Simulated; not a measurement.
# Mn4P4, r2SCAN: a self-consistent calculation at fixed positions

Program: an electronic-structure code (development build), plane waves with its own PAW datasets. The cell matches entry 9008934 of the Crystallography Open Database, at 1.035 times its volume per atom.

## Input

Lengths are in Å, energies in eV and positions fractional. Keys for the starting density, mixing and convergence are left out.

```yaml
crystal:
  lattice:
    - [5.98336925, 0.0, 0.0]
    - [0.0, 5.31989896, 0.0]
    - [0.0, 0.0, 3.20913297]
  atoms:
    - { symbol: Mn, position: [0.2, 0.005, 0.25] }
    - { symbol: Mn, position: [0.8, 0.995, 0.75] }
    - { symbol: Mn, position: [0.7, 0.495, 0.75] }
    - { symbol: Mn, position: [0.3, 0.505, 0.25] }
    - { symbol: P, position: [0.57, 0.19, 0.25] }
    - { symbol: P, position: [0.43, 0.81, 0.75] }
    - { symbol: P, position: [0.07, 0.31, 0.75] }
    - { symbol: P, position: [0.93, 0.69, 0.25] }
kpoints:
  mp_grid: { grid: [3, 4, 6], shift: [0.0, 0.0, 0.5] }
magnetization:
  spin_polarized: false
scf:
  occupations: { method: fermi_dirac }
  lower_state_search: "off"
hamiltonian:
  pseudopotentials: { kind: paw }
  xc: r2scan
basis:
  ecutwfc: 500
```

## Result

- Free energy: -18655.1535 eV per cell, -2331.8942 eV per atom (its zero depends on the PAW datasets)
- Energy extrapolated to zero smearing: -18654.9886 eV per cell
- Valence electrons: 80
- k-points at the start of the run: 18
- Spin: not polarised

Electrons near each atom are the smooth valence density's integral over a sphere (radii in Å: Mn 1.40, P 1.39). The spheres may overlap, only waves up to 11 Å⁻¹ are summed, and the values aren't ionic charges.

| Atom | Electrons |
|---|---|
| Mn 1 | 15.06 |
| Mn 2 | 15.06 |
| Mn 3 | 15.06 |
| Mn 4 | 15.06 |
| P 5 | 4.95 |
| P 6 | 4.95 |
| P 7 | 4.95 |
| P 8 | 4.95 |

Long-wave Fourier components of the smooth valence density, as its integral over the cell times exp(-iG·r), in electrons:

| h k l | d, Å | Re | Im |
|---|---|---|---|
| 1 1 0 | 3.976 | 11.2 | 0.00 |
| 1 -1 0 | 3.976 | 11.2 | 0.00 |
| 2 0 0 | 2.992 | -29.4 | 0.00 |
| 1 0 1 | 2.828 | -35.7 | 0.00 |
| 1 0 -1 | 2.828 | 35.7 | 0.00 |
| 0 2 0 | 2.660 | 34.5 | 0.00 |
| 2 1 0 | 2.608 | -4.06 | 0.00 |
| 2 -1 0 | 2.608 | 4.06 | 0.00 |
| 1 1 1 | 2.497 | 3.20 | 0.00 |
| 1 1 -1 | 2.497 | -3.20 | 0.00 |
| 1 -1 1 | 2.497 | -3.20 | 0.00 |
| 1 -1 -1 | 2.497 | 3.20 | 0.00 |
| 1 2 0 | 2.431 | -0.99 | 0.00 |
| 1 -2 0 | 2.431 | 0.99 | 0.00 |

This state isn't known to be the ground state.
